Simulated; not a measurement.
# Y, PBE: a self-consistent calculation at fixed positions

Program: an electronic-structure code (development build), plane waves with its own PAW datasets. The system is an isolated atom, molecule or cluster in a periodic box.

## Input

Lengths are in Å, energies in eV and positions fractional. Keys for the starting density, mixing and convergence are left out.

```yaml
crystal:
  lattice:
    - [6.450581, 0.0, 0.0]
    - [0.0, 5.570027, 0.0]
    - [0.0, 0.0, 7.41917]
  atoms:
    - { symbol: "Y", position: [0.927539, 0.139739, 0.721263] }
kpoints:
  mp_grid: { grid: [1, 1, 1], shift: [0.0, 0.0, 0.0] }
magnetization:
  spin_polarized: false
scf:
  occupations: { method: fermi_dirac }
  lower_state_search: "off"
hamiltonian:
  pseudopotentials: { kind: paw }
  xc: pbe
basis:
  ecutwfc: 420
```

## Result

- Free energy: -3845.7457 eV per cell, -3845.7457 eV per atom (its zero depends on the PAW datasets)
- Energy extrapolated to zero smearing: -3845.6260 eV per cell
- Valence electrons: 11
- k-points at the start of the run: 1
- Spin: not polarised

Electrons near each atom are the smooth valence density's integral over a sphere (radii in Å: Y 1.40). The spheres may overlap, only waves up to 11 Å⁻¹ are summed, and the values aren't ionic charges.

| Atom | Electrons |
|---|---|
| Y 1 | 8.62 |

Long-wave Fourier components of the smooth valence density, as its integral over the cell times exp(-iG·r), in electrons:

| h k l | d, Å | Re | Im |
|---|---|---|---|
| 0 0 1 | 7.419 | -1.66 | 9.09 |
| 1 0 0 | 6.451 | 7.81 | 3.83 |
| 0 1 0 | 5.570 | 5.12 | -6.17 |
| 1 0 1 | 4.868 | -4.54 | 6.14 |
| 1 0 -1 | 4.868 | 2.07 | -7.35 |
| 0 1 1 | 4.454 | 4.58 | 5.47 |
| 0 1 -1 | 4.454 | -6.22 | -3.50 |
| 1 1 0 | 4.216 | 6.24 | -2.81 |
| 1 -1 0 | 4.216 | 1.61 | 6.65 |
| 0 0 2 | 3.710 | -6.11 | -2.31 |
| 1 1 1 | 3.665 | 1.49 | 6.01 |
| 1 1 -1 | 3.665 | -3.51 | -5.10 |
| 1 -1 1 | 3.665 | -6.18 | 0.35 |
| 1 -1 -1 | 3.665 | 5.66 | -2.51 |

This state isn't known to be the ground state.
